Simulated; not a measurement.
# F12Cd2Pd2, PBE: a self-consistent calculation at fixed positions

Program: an electronic-structure code (development build), plane waves with its own PAW datasets. The cell is a slab in vacuum. It was generated, and needn't be a real material.

## Input

Lengths are in Å, energies in eV and positions fractional. Keys for the starting density, mixing and convergence are left out.

```yaml
crystal:
  lattice:
    - [5.170067, 0.0, 0.0]
    - [-2.673901, 4.530675, 0.0]
    - [0.0, 0.0, 23.67987423]
  atoms:
    - { symbol: F, position: [0.972262, 0.359295, 0.4675719] }
    - { symbol: F, position: [0.619755, 0.699618, 0.68580354] }
    - { symbol: F, position: [0.620757, 0.710825, 0.47291628] }
    - { symbol: F, position: [0.269621, 0.999972, 0.68282963] }
    - { symbol: F, position: [0.293962, 0.029626, 0.47523226] }
    - { symbol: F, position: [0.964099, 0.356656, 0.67715349] }
    - { symbol: F, position: [0.60485, 0.040773, 0.3653395] }
    - { symbol: F, position: [0.291003, 0.371086, 0.57869958] }
    - { symbol: F, position: [0.959289, 0.709914, 0.36716504] }
    - { symbol: F, position: [0.635514, 0.014083, 0.57614319] }
    - { symbol: F, position: [0.303621, 0.359807, 0.36299868] }
    - { symbol: F, position: [0.999305, 0.690914, 0.57615601] }
    - { symbol: Cd, position: [0.273572, 0.71221, 0.42334554] }
    - { symbol: Cd, position: [0.996062, 0.080796, 0.63353937] }
    - { symbol: Pd, position: [0.974826, 0.06038, 0.31419646] }
    - { symbol: Pd, position: [0.627111, 0.375389, 0.52111186] }
kpoints:
  mp_grid: { grid: [4, 4, 1], shift: [0.0, 0.5, 0.0] }
magnetization:
  spin_polarized: false
scf:
  occupations: { method: fermi_dirac }
hamiltonian:
  pseudopotentials: { kind: paw }
  xc: pbe
basis:
  ecutwfc: 420
```

## Result

- Free energy: -40136.8581 eV per cell, -2508.5536 eV per atom (its zero depends on the PAW datasets)
- Energy extrapolated to zero smearing: -40136.5444 eV per cell
- Valence electrons: 160
- k-points at the start of the run: 8
- Spin: not polarised

Electrons near each atom are the smooth valence density's integral over a sphere (radii in Å: F 0.96, Cd 1.40, Pd 1.40). The spheres may overlap, only waves up to 11 Å⁻¹ are summed, and the values aren't ionic charges.

| Atom | Electrons |
|---|---|
| F 1 | 6.63 |
| F 2 | 6.41 |
| F 3 | 6.60 |
| F 4 | 6.49 |
| F 5 | 6.65 |
| F 6 | 6.59 |
| F 7 | 6.59 |
| F 8 | 6.61 |
| F 9 | 6.62 |
| F 10 | 6.54 |
| F 11 | 6.60 |
| F 12 | 6.52 |
| Cd 13 | 18.91 |
| Cd 14 | 19.05 |
| Pd 15 | 16.83 |
| Pd 16 | 16.72 |

Long-wave Fourier components of the smooth valence density, as its integral over the cell times exp(-iG·r), in electrons:

| h k l | d, Å | Re | Im |
|---|---|---|---|
| 0 0 1 | 23.680 | -117 | 1.11 |
| 0 0 2 | 11.840 | 28.7 | -0.13 |
| 0 0 3 | 7.893 | 29.4 | -2.95 |
| 0 0 4 | 5.920 | -24.6 | 5.57 |
| 0 0 5 | 4.736 | -9.19 | -5.08 |
| 0 1 0 | 4.531 | 14.9 | -5.94 |
| 1 -1 0 | 4.528 | 9.63 | 9.21 |
| 1 0 0 | 4.452 | 18.2 | -6.19 |
| 0 1 1 | 4.450 | 5.49 | 1.04 |
| 0 1 -1 | 4.450 | -9.88 | 3.82 |
| 1 -1 1 | 4.448 | 4.08 | 3.99 |
| 1 -1 -1 | 4.448 | -2.36 | -6.74 |
| 1 0 1 | 4.376 | -11.0 | 5.37 |
| 1 0 -1 | 4.376 | 1.39 | 5.06 |

This state isn't known to be the ground state.
